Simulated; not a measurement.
# Si4Nd2Ru2, PBE: a self-consistent calculation at fixed positions

Program: an electronic-structure code (development build), plane waves with its own PAW datasets. The cell matches entry 2020236 of the Crystallography Open Database, at 1.005 times its volume per atom.

## Input

Lengths are in Å, energies in eV and positions fractional. Keys for the starting density, mixing and convergence are left out.

```yaml
crystal:
  lattice:
    - [4.468858, 0.0, 0.0]
    - [0.0, 4.051318, 0.0]
    - [-1.748644, 0.0, 8.067331]
  atoms:
    - { symbol: Si, position: [0.03642, 0.25, 0.09074] }
    - { symbol: Si, position: [0.96358, 0.75, 0.90926] }
    - { symbol: Si, position: [0.66571, 0.25, 0.49133] }
    - { symbol: Si, position: [0.33429, 0.75, 0.50867] }
    - { symbol: Nd, position: [0.41301, 0.25, 0.79904] }
    - { symbol: Nd, position: [0.58699, 0.75, 0.20096] }
    - { symbol: Ru, position: [0.11787, 0.25, 0.38695] }
    - { symbol: Ru, position: [0.88213, 0.75, 0.61305] }
kpoints:
  mp_grid: { grid: [4, 5, 3], shift: [0.5, 0.0, 0.0] }
magnetization:
  spin_polarized: false
scf:
  occupations: { method: fermi_dirac }
  lower_state_search: "off"
hamiltonian:
  pseudopotentials: { kind: paw }
  xc: pbe
basis:
  ecutwfc: 420
```

## Result

- Free energy: -28966.1281 eV per cell, -3620.7660 eV per atom (its zero depends on the PAW datasets)
- Energy extrapolated to zero smearing: -28965.5501 eV per cell
- Valence electrons: 76
- k-points at the start of the run: 18
- Spin: not polarised

Electrons near each atom are the smooth valence density's integral over a sphere (radii in Å: Si 1.40, Nd 1.40, Ru 1.40). The spheres may overlap, only waves up to 11 Å⁻¹ are summed, and the values aren't ionic charges.

| Atom | Electrons |
|---|---|
| Si 1 | 3.48 |
| Si 2 | 3.48 |
| Si 3 | 4.05 |
| Si 4 | 4.05 |
| Nd 5 | 11.54 |
| Nd 6 | 11.54 |
| Ru 7 | 15.53 |
| Ru 8 | 15.53 |

Long-wave Fourier components of the smooth valence density, as its integral over the cell times exp(-iG·r), in electrons:

| h k l | d, Å | Re | Im |
|---|---|---|---|
| 0 0 1 | 8.067 | -16.1 | 0.00 |
| 1 0 0 | 4.367 | 4.42 | 0.00 |
| 1 0 -1 | 4.235 | -10.8 | 0.00 |
| 0 0 2 | 4.034 | -5.31 | 0.00 |
| 0 1 1 | 3.620 | -1.38 | 0.00 |
| 0 1 -1 | 3.620 | 1.38 | 0.00 |
| 1 0 1 | 3.540 | -14.4 | 0.00 |
| 1 0 -2 | 3.336 | -5.40 | 0.00 |
| 1 1 0 | 2.970 | -18.3 | 0.00 |
| 1 -1 0 | 2.970 | 18.3 | 0.00 |
| 1 1 -1 | 2.927 | 25.9 | 0.00 |
| 1 -1 -1 | 2.927 | -25.9 | 0.00 |
| 0 1 2 | 2.858 | 23.8 | 0.00 |
| 0 1 -2 | 2.858 | -23.8 | 0.00 |

This state isn't known to be the ground state.
